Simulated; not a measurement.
# YbGe2Pd2, PBE +U with spin-orbit coupling: a self-consistent calculation at fixed positions

Program: an electronic-structure code (development build), plane waves with its own PAW datasets. The cell matches entry 1540945 of the Crystallography Open Database, at 0.992 times its volume per atom.

## Input

Lengths are in Å, energies in eV and positions fractional. Keys for the starting density, mixing and convergence are left out.

```yaml
crystal:
  lattice:
    - [0.0, 4.272012, 0.0]
    - [4.272012, 0.0, 0.0]
    - [2.136006, 2.136006, -4.98639]
  atoms:
    - { symbol: Yb, position: [0.0, 0.0, 0.0], spin: 1, spin_axis: [0.36638, 0.36638, -0.8553] }
    - { symbol: Ge, position: [0.375, 0.375, 0.25] }
    - { symbol: Ge, position: [0.625, 0.625, 0.75] }
    - { symbol: Pd, position: [0.75, 0.25, 0.5], spin: 1, spin_axis: [0.36638, 0.36638, -0.8553] }
    - { symbol: Pd, position: [0.25, 0.75, 0.5], spin: 1, spin_axis: [0.36638, 0.36638, -0.8553] }
kpoints:
  mp_grid: { grid: [5, 5, 4], shift: [0.0, 0.0, 0.5] }
magnetization:
  noncollinear: true
  spin_orbit: true
scf:
  occupations: { method: gaussian, width: 0.0652 }
hamiltonian:
  pseudopotentials: { kind: paw_fr }
  xc: pbe
  hubbard:
    projectors: all-electron-ortho-atomic
    sites:
      - { species: Pd, l: d, u_eff: 1.7 }
      - { species: Yb, l: f, u_eff: 6.13 }
basis:
  ecutwfc: 420
```

## Result

- Free energy: -36352.8043 eV per cell, -7270.5609 eV per atom (its zero depends on the PAW datasets)
- Energy extrapolated to zero smearing: -36352.8026 eV per cell
- Valence electrons: 88
- k-points at the start of the run: 30
- Spin: spinor wavefunctions, with every site's spin moment under 0.01 μB

Electrons near each atom are the smooth valence density's integral over a sphere (radii in Å: Yb 1.40, Ge 1.40, Pd 1.40). The spheres may overlap, only waves up to 11 Å⁻¹ are summed, and the values aren't ionic charges.

| Atom | Electrons |
|---|---|
| Yb 1 | 22.02 |
| Ge 2 | 13.26 |
| Ge 3 | 13.26 |
| Pd 4 | 17.60 |
| Pd 5 | 17.60 |

Eigenvalues of the Hubbard occupation matrices (spin and orbital together):

- Yb 1 4f: 0.99 0.99 0.99 0.99 0.99 0.99 1.00 1.00 1.00 1.00 1.00 1.00 1.00 1.00
- Pd 4 4d: 0.92 0.92 0.92 0.92 0.93 0.93 0.95 0.95 0.95 0.95
- Pd 5 4d: 0.92 0.92 0.92 0.92 0.93 0.93 0.95 0.95 0.95 0.95

Long-wave Fourier components of the smooth valence density, as its integral over the cell times exp(-iG·r), in electrons:

| h k l | d, Å | Re | Im |
|---|---|---|---|
| 0 0 1 | 4.986 | -10.0 | 0.00 |
| 0 1 0 | 3.927 | 3.25 | 0.00 |
| 0 1 1 | 3.927 | 3.25 | 0.00 |
| 1 0 0 | 3.927 | 3.25 | 0.00 |
| 1 0 1 | 3.927 | 3.25 | 0.00 |
| 1 1 1 | 3.021 | 12.5 | 0.00 |
| 1 -1 0 | 3.021 | 12.5 | 0.00 |
| 0 1 2 | 2.623 | 27.7 | 0.00 |
| 0 1 -1 | 2.623 | 27.7 | 0.00 |
| 1 0 2 | 2.623 | 27.7 | 0.00 |
| 1 0 -1 | 2.623 | 27.7 | 0.00 |
| 1 1 0 | 2.584 | 35.4 | 0.00 |
| 1 1 2 | 2.584 | 35.4 | 0.00 |
| 1 -1 1 | 2.584 | 35.4 | 0.00 |

This state isn't known to be the ground state.
